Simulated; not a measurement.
# Te6As4, r2SCAN: a self-consistent calculation at fixed positions

Program: an electronic-structure code (development build), plane waves with its own PAW datasets. The cell is strained, with displaced atoms. It was generated, and needn't be a real material.

## Input

Lengths are in Å, energies in eV and positions fractional. Keys for the starting density, mixing and convergence are left out.

```yaml
crystal:
  lattice:
    - [-0.001343, 3.962579, 0.001337]
    - [7.090103, -1.983693, -0.000803]
    - [0.851064, -0.003572, -9.72569]
  atoms:
    - { symbol: Te, position: [0.376291, 0.73412, 0.980435] }
    - { symbol: Te, position: [0.65619, 0.261914, 0.021076] }
    - { symbol: Te, position: [0.713358, 0.563393, 0.632335] }
    - { symbol: Te, position: [0.164346, 0.454157, 0.350418] }
    - { symbol: As, position: [0.588941, 0.214228, 0.559857] }
    - { symbol: As, position: [0.409307, 0.780166, 0.447012] }
    - { symbol: Te, position: [0.060283, 0.126915, 0.706172] }
    - { symbol: Te, position: [0.999332, 0.910031, 0.280199] }
    - { symbol: As, position: [0.175581, 0.446505, 0.849307] }
    - { symbol: As, position: [0.75786, 0.576937, 0.158252] }
kpoints:
  mp_grid: { grid: [5, 3, 2], shift: [0.0, 0.0, 0.0] }
magnetization:
  spin_polarized: false
scf:
  occupations: { method: fermi_dirac, width: 0.1149 }
  lower_state_search: "off"
hamiltonian:
  pseudopotentials: { kind: paw }
  xc: r2scan
basis:
  ecutwfc: 500
```

## Result

- Free energy: -61424.8841 eV per cell, -6142.4884 eV per atom (its zero depends on the PAW datasets)
- Energy extrapolated to zero smearing: -61424.8478 eV per cell
- Valence electrons: 156
- k-points at the start of the run: 16
- Spin: not polarised

Electrons near each atom are the smooth valence density's integral over a sphere (radii in Å: Te 1.40, As 1.40). The spheres may overlap, only waves up to 11 Å⁻¹ are summed, and the values aren't ionic charges.

| Atom | Electrons |
|---|---|
| Te 1 | 14.17 |
| Te 2 | 14.09 |
| Te 3 | 14.13 |
| Te 4 | 14.15 |
| As 5 | 14.14 |
| As 6 | 14.01 |
| Te 7 | 14.26 |
| Te 8 | 14.14 |
| As 9 | 14.04 |
| As 10 | 14.01 |

Long-wave Fourier components of the smooth valence density, as its integral over the cell times exp(-iG·r), in electrons:

| h k l | d, Å | Re | Im |
|---|---|---|---|
| 0 0 1 | 9.726 | -6.71 | -1.27 |
| 0 1 0 | 7.062 | -26.7 | 0.85 |
| 0 1 1 | 5.967 | 14.0 | -0.46 |
| 0 1 -1 | 5.492 | -32.8 | 1.44 |
| 0 0 2 | 4.863 | 6.94 | -3.08 |
| 0 1 2 | 4.179 | -13.5 | -0.38 |
| 0 1 -2 | 3.851 | 8.75 | 3.52 |
| 1 -1 0 | 3.816 | -4.86 | 3.30 |
| 1 0 0 | 3.815 | -2.94 | -0.28 |
| 1 -1 -1 | 3.582 | 2.78 | -0.15 |
| 1 0 1 | 3.579 | 4.91 | -2.86 |
| 0 2 0 | 3.531 | -5.60 | -6.22 |
| 1 0 -1 | 3.524 | -3.09 | 5.34 |
| 1 -1 1 | 3.523 | -14.6 | 4.12 |

This state isn't known to be the ground state.
